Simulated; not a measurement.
# ZrI2Cl6, r2SCAN: a self-consistent calculation at fixed positions

Program: an electronic-structure code (development build), plane waves with its own PAW datasets. The cell is a known structure type with other elements put in, then strained and with its atoms displaced. It was generated, and needn't be a real material.

## Input

Lengths are in Å, energies in eV and positions fractional. Keys for the starting density, mixing and convergence are left out.

```yaml
crystal:
  lattice:
    - [0.199066, 5.095613, 5.1886]
    - [5.197869, -0.03066, 5.418326]
    - [5.160262, 5.287732, 0.006947]
  atoms:
    - { symbol: Zr, position: [0.019318, 0.979389, 0.025034] }
    - { symbol: I, position: [0.257332, 0.254033, 0.233461] }
    - { symbol: I, position: [0.720276, 0.746596, 0.785916] }
    - { symbol: Cl, position: [0.770409, 0.270885, 0.190022] }
    - { symbol: Cl, position: [0.227535, 0.72226, 0.255532] }
    - { symbol: Cl, position: [0.249112, 0.797539, 0.702863] }
    - { symbol: Cl, position: [0.783899, 0.262715, 0.727243] }
    - { symbol: Cl, position: [0.212446, 0.262126, 0.778246] }
    - { symbol: Cl, position: [0.697902, 0.781126, 0.265883] }
kpoints:
  mp_grid: { grid: [3, 3, 3], shift: [0.5, 0.0, 0.0] }
magnetization:
  spin_polarized: false
scf:
  occupations: { method: fermi_dirac, width: 0.1266 }
  lower_state_search: "off"
hamiltonian:
  pseudopotentials: { kind: paw }
  xc: r2scan
basis:
  ecutwfc: 500
```

## Result

- Free energy: -25759.4123 eV per cell, -2862.1569 eV per atom (its zero depends on the PAW datasets)
- Energy extrapolated to zero smearing: -25759.0712 eV per cell
- Valence electrons: 88
- k-points at the start of the run: 14
- Spin: not polarised

Electrons near each atom are the smooth valence density's integral over a sphere (radii in Å: Zr 1.40, I 1.40, Cl 1.28). The spheres may overlap, only waves up to 11 Å⁻¹ are summed, and the values aren't ionic charges.

| Atom | Electrons |
|---|---|
| Zr 1 | 9.83 |
| I 2 | 14.78 |
| I 3 | 14.79 |
| Cl 4 | 6.22 |
| Cl 5 | 6.24 |
| Cl 6 | 6.12 |
| Cl 7 | 6.05 |
| Cl 8 | 6.12 |
| Cl 9 | 6.07 |

Long-wave Fourier components of the smooth valence density, as its integral over the cell times exp(-iG·r), in electrons:

| h k l | d, Å | Re | Im |
|---|---|---|---|
| 0 1 0 | 6.104 | 8.94 | 0.79 |
| 1 1 1 | 6.066 | 11.6 | -1.19 |
| 0 0 1 | 6.048 | 13.9 | -1.64 |
| 1 0 0 | 5.758 | 8.20 | -1.59 |
| 1 1 0 | 5.292 | -8.18 | -6.40 |
| 1 0 1 | 5.201 | -8.53 | 1.66 |
| 0 1 1 | 5.074 | -7.73 | -1.76 |
| 0 1 -1 | 3.793 | 19.9 | -1.25 |
| 1 2 1 | 3.751 | 21.3 | 3.37 |
| 1 1 2 | 3.693 | 21.4 | -9.01 |
| 2 1 1 | 3.631 | 22.0 | -2.85 |
| 1 0 -1 | 3.580 | 21.2 | 2.18 |
| 1 -1 0 | 3.574 | 20.2 | 2.79 |
| 1 2 0 | 3.245 | 6.54 | 0.48 |

This state isn't known to be the ground state.
